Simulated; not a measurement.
# Be2Sb2Ca, r2SCAN: a self-consistent calculation at fixed positions

Program: an electronic-structure code (development build), plane waves with its own PAW datasets. The cell is a known structure type with other elements put in, then strained and with its atoms displaced. It was generated, and needn't be a real material.

## Input

Lengths are in Å, energies in eV and positions fractional. Keys for the starting density, mixing and convergence are left out.

```yaml
crystal:
  lattice:
    - [2.202276, 3.80747, 0.029289]
    - [-2.188641, 3.799598, 0.043959]
    - [-0.023972, 0.069106, 7.138266]
  atoms:
    - { symbol: Be, position: [0.289267, 0.352754, 0.646912] }
    - { symbol: Be, position: [0.632621, 0.590156, 0.361458] }
    - { symbol: Sb, position: [0.308906, 0.279272, 0.218513] }
    - { symbol: Sb, position: [0.71993, 0.620742, 0.734948] }
    - { symbol: Ca, position: [0.933529, 0.015118, 0.005586] }
kpoints:
  mp_grid: { grid: [5, 5, 3], shift: [0.5, 0.0, 0.0] }
magnetization:
  spin_polarized: false
scf:
  occupations: { method: fermi_dirac }
  lower_state_search: "off"
hamiltonian:
  pseudopotentials: { kind: paw }
  xc: r2scan
basis:
  ecutwfc: 500
```

## Result

- Free energy: -15007.1722 eV per cell, -3001.4344 eV per atom (its zero depends on the PAW datasets)
- Energy extrapolated to zero smearing: -15007.1719 eV per cell
- Valence electrons: 44
- k-points at the start of the run: 38
- Spin: not polarised

Electrons near each atom are the smooth valence density's integral over a sphere (radii in Å: Be 1.31, Sb 1.40, Ca 1.40). The spheres may overlap, only waves up to 11 Å⁻¹ are summed, and the values aren't ionic charges.

| Atom | Electrons |
|---|---|
| Be 1 | 1.51 |
| Be 2 | 1.36 |
| Sb 3 | 13.28 |
| Sb 4 | 13.32 |
| Ca 5 | 8.53 |

Long-wave Fourier components of the smooth valence density, as its integral over the cell times exp(-iG·r), in electrons:

| h k l | d, Å | Re | Im |
|---|---|---|---|
| 0 0 1 | 7.137 | 8.13 | -0.08 |
| 1 0 0 | 3.809 | -0.51 | 3.09 |
| 1 1 0 | 3.803 | -8.86 | -1.42 |
| 0 1 0 | 3.797 | -4.21 | -4.01 |
| 0 0 2 | 3.569 | -13.4 | -6.29 |
| 1 1 1 | 3.384 | 17.3 | 6.12 |
| 0 1 1 | 3.374 | -8.55 | -8.53 |
| 1 0 1 | 3.366 | -12.2 | 1.51 |
| 1 0 -1 | 3.355 | 22.9 | -1.82 |
| 0 1 -1 | 3.331 | 22.2 | 2.35 |
| 1 1 -1 | 3.330 | -7.60 | 1.53 |
| 1 1 2 | 2.628 | 16.1 | 7.57 |
| 0 1 2 | 2.621 | 9.67 | 2.64 |
| 1 0 2 | 2.609 | 6.93 | 2.13 |

This state isn't known to be the ground state.
